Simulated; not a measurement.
# Sb3TiCu, r2SCAN: a self-consistent calculation at fixed positions

Program: an electronic-structure code (development build), plane waves with its own PAW datasets. The cell is a crystal's, with a point defect. It was generated, and needn't be a real material.

## Input

Lengths are in Å, energies in eV and positions fractional. Keys for the starting density, mixing and convergence are left out.

```yaml
crystal:
  lattice:
    - [3.834332, 0.040009, 0.060622]
    - [0.040009, 3.877797, 0.060095]
    - [0.133557, 0.132395, 8.448292]
  atoms:
    - { symbol: Sb, position: [0.991872, 0.520758, 0.386307] }
    - { symbol: Sb, position: [0.495651, 0.010503, 0.615982] }
    - { symbol: Ti, position: [0.001902, 0.50924, 0.730237] }
    - { symbol: Sb, position: [0.519639, 0.497083, 0.00534] }
    - { symbol: Cu, position: [0.014725, 0.987383, 0.995119] }
kpoints:
  mp_grid: { grid: [5, 5, 2], shift: [0.0, 0.5, 0.5] }
magnetization:
  spin_polarized: false
scf:
  occupations: { method: fermi_dirac }
  lower_state_search: "off"
hamiltonian:
  pseudopotentials: { kind: paw }
  xc: r2scan
basis:
  ecutwfc: 500
```

## Result

- Free energy: -28632.6563 eV per cell, -5726.5313 eV per atom (its zero depends on the PAW datasets)
- Energy extrapolated to zero smearing: -28632.5862 eV per cell
- Valence electrons: 76
- k-points at the start of the run: 25
- Spin: not polarised

Electrons near each atom are the smooth valence density's integral over a sphere (radii in Å: Sb 1.40, Ti 1.40, Cu 1.40). The spheres may overlap, only waves up to 11 Å⁻¹ are summed, and the values aren't ionic charges.

| Atom | Electrons |
|---|---|
| Sb 1 | 12.90 |
| Sb 2 | 13.12 |
| Ti 3 | 10.69 |
| Sb 4 | 13.12 |
| Cu 5 | 18.40 |

Long-wave Fourier components of the smooth valence density, as its integral over the cell times exp(-iG·r), in electrons:

| h k l | d, Å | Re | Im |
|---|---|---|---|
| 0 0 1 | 8.442 | 9.97 | 11.3 |
| 0 0 2 | 4.221 | 21.6 | -2.05 |
| 0 1 0 | 3.876 | -3.16 | 2.26 |
| 1 0 0 | 3.832 | 13.9 | -0.02 |
| 0 1 1 | 3.564 | 7.27 | 6.43 |
| 1 0 1 | 3.531 | 5.10 | -4.65 |
| 0 1 -1 | 3.482 | 5.75 | -5.34 |
| 1 0 -1 | 3.449 | 3.78 | 3.84 |
| 0 1 2 | 2.900 | 10.5 | -13.0 |
| 1 0 2 | 2.882 | -1.28 | 16.5 |
| 0 0 3 | 2.814 | 34.3 | -5.85 |
| 0 1 -2 | 2.812 | 13.6 | 14.0 |
| 1 0 -2 | 2.794 | 0.04 | -16.4 |
| 1 1 0 | 2.753 | -0.98 | 0.40 |

This state isn't known to be the ground state.
